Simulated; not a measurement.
# K2Se6Y2Zn2, PBE: a self-consistent calculation at fixed positions

Program: an electronic-structure code (development build), plane waves with its own PAW datasets. The cell is a known structure type with other elements put in, then strained and with its atoms displaced. It was generated, and needn't be a real material.

## Input

Lengths are in Å, energies in eV and positions fractional. Keys for the starting density, mixing and convergence are left out.

```yaml
crystal:
  lattice:
    - [4.07424, 0.03329, 0.008241]
    - [1.973551, -7.981836, 0.059246]
    - [-0.02175, 0.076187, -10.646534]
  atoms:
    - { symbol: K, position: [0.711876, 0.527286, 0.752022] }
    - { symbol: K, position: [0.24949, 0.47593, 0.244821] }
    - { symbol: Se, position: [0.371546, 0.221808, 0.936677] }
    - { symbol: Se, position: [0.654321, 0.777208, 0.457215] }
    - { symbol: Se, position: [0.608134, 0.778264, 0.059682] }
    - { symbol: Se, position: [0.354016, 0.223999, 0.554647] }
    - { symbol: "Y", position: [0.029442, 0.99785, 0.015784] }
    - { symbol: "Y", position: [0.014297, 0.013407, 0.507615] }
    - { symbol: Se, position: [0.063804, 0.888089, 0.736997] }
    - { symbol: Se, position: [0.931451, 0.103463, 0.252907] }
    - { symbol: Zn, position: [0.462652, 0.091455, 0.762895] }
    - { symbol: Zn, position: [0.571635, 0.913397, 0.260168] }
kpoints:
  mp_grid: { grid: [5, 3, 2], shift: [0.0, 0.0, 0.5] }
magnetization:
  spin_polarized: false
scf:
  occupations: { method: fermi_dirac }
  lower_state_search: "off"
hamiltonian:
  pseudopotentials: { kind: paw }
  xc: pbe
basis:
  ecutwfc: 420
```

## Result

- Free energy: -50240.4871 eV per cell, -4186.7073 eV per atom (its zero depends on the PAW datasets)
- Energy extrapolated to zero smearing: -50240.4871 eV per cell
- Valence electrons: 160
- k-points at the start of the run: 15
- Spin: not polarised

Electrons near each atom are the smooth valence density's integral over a sphere (radii in Å: K 1.40, Se 1.40, Y 1.40, Zn 1.40). The spheres may overlap, only waves up to 11 Å⁻¹ are summed, and the values aren't ionic charges.

| Atom | Electrons |
|---|---|
| K 1 | 7.78 |
| K 2 | 7.77 |
| Se 3 | 15.32 |
| Se 4 | 15.13 |
| Se 5 | 15.18 |
| Se 6 | 15.21 |
| Y 7 | 8.95 |
| Y 8 | 9.04 |
| Se 9 | 15.14 |
| Se 10 | 15.21 |
| Zn 11 | 11.58 |
| Zn 12 | 11.46 |

Long-wave Fourier components of the smooth valence density, as its integral over the cell times exp(-iG·r), in electrons:

| h k l | d, Å | Re | Im |
|---|---|---|---|
| 0 0 1 | 10.646 | -1.90 | 0.88 |
| 0 1 0 | 7.997 | 56.4 | -0.16 |
| 0 1 -1 | 6.438 | -11.6 | 0.14 |
| 0 1 1 | 6.351 | 9.27 | -1.74 |
| 0 0 2 | 5.323 | -3.18 | -2.70 |
| 0 1 -2 | 4.460 | -7.76 | 1.55 |
| 0 1 2 | 4.402 | 2.14 | -0.28 |
| 0 2 0 | 3.998 | -9.01 | -0.96 |
| 1 0 0 | 3.963 | -16.2 | -0.61 |
| 1 1 0 | 3.933 | -24.0 | 0.28 |
| 0 2 -1 | 3.761 | -1.17 | 2.39 |
| 0 2 1 | 3.726 | 2.93 | -4.21 |
| 1 0 -1 | 3.715 | -21.2 | 0.30 |
| 1 0 1 | 3.713 | 12.3 | -5.18 |

This state isn't known to be the ground state.
